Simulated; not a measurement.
# InNSc3, a composed functional: a self-consistent calculation at fixed positions

Program: an electronic-structure code (development build), plane waves with its own PAW datasets. The cell is strained, with displaced atoms. It was generated, and needn't be a real material.

## Input

Lengths are in Å, energies in eV and positions fractional. Keys for the starting density, mixing and convergence are left out.

```yaml
crystal:
  lattice:
    - [4.434541, 0.034787, -0.046552]
    - [0.034787, 4.441975, 0.043496]
    - [-0.046552, 0.043496, 4.509161]
  atoms:
    - { symbol: In, position: [0.992059, 0.997947, 0.998113] }
    - { symbol: "N", position: [0.502172, 0.492803, 0.490484] }
    - { symbol: Sc, position: [0.50501, 0.498523, 0.991794] }
    - { symbol: Sc, position: [0.000953, 0.503788, 0.493545] }
    - { symbol: Sc, position: [0.497289, 0.998653, 0.506247] }
kpoints:
  mp_grid: { grid: [4, 4, 4], shift: [0.0, 0.0, 0.5] }
magnetization:
  spin_polarized: false
scf:
  occupations: { method: fermi_dirac }
  lower_state_search: "off"
hamiltonian:
  pseudopotentials: { kind: paw }
  xc:
    exchange: { pbe: { weight: 1.0, kappa: 0.694, mu: 0.2735 } }
    correlation: pbe
basis:
  ecutwfc: 420
```

## Result

- Free energy: -12475.0388 eV per cell, -2495.0078 eV per atom (its zero depends on the PAW datasets)
- Energy extrapolated to zero smearing: -12475.0004 eV per cell
- Valence electrons: 51
- k-points at the start of the run: 32
- Spin: not polarised

Electrons near each atom are the smooth valence density's integral over a sphere (radii in Å: In 1.40, N 1.02, Sc 1.40). The spheres may overlap, only waves up to 11 Å⁻¹ are summed, and the values aren't ionic charges.

| Atom | Electrons |
|---|---|
| In 1 | 11.67 |
| N 2 | 4.92 |
| Sc 3 | 9.69 |
| Sc 4 | 9.72 |
| Sc 5 | 9.72 |

Long-wave Fourier components of the smooth valence density, as its integral over the cell times exp(-iG·r), in electrons:

| h k l | d, Å | Re | Im |
|---|---|---|---|
| 0 0 1 | 4.508 | -2.54 | 0.29 |
| 0 1 0 | 4.441 | -2.53 | 0.13 |
| 1 0 0 | 4.433 | -2.54 | 0.63 |
| 0 1 1 | 3.195 | 5.00 | 0.50 |
| 1 0 -1 | 3.195 | 5.01 | 1.27 |
| 1 1 0 | 3.163 | 4.94 | 0.50 |
| 0 1 -1 | 3.133 | 4.92 | -0.50 |
| 1 0 1 | 3.128 | 4.89 | 0.15 |
| 1 -1 0 | 3.113 | 4.87 | -0.36 |
| 1 -1 -1 | 2.596 | 20.1 | 0.16 |
| 1 1 -1 | 2.590 | 20.0 | -0.02 |
| 1 1 1 | 2.588 | 20.0 | 0.35 |
| 1 -1 1 | 2.528 | 19.5 | 0.52 |
| 0 0 2 | 2.254 | 22.3 | 0.94 |

This state isn't known to be the ground state.
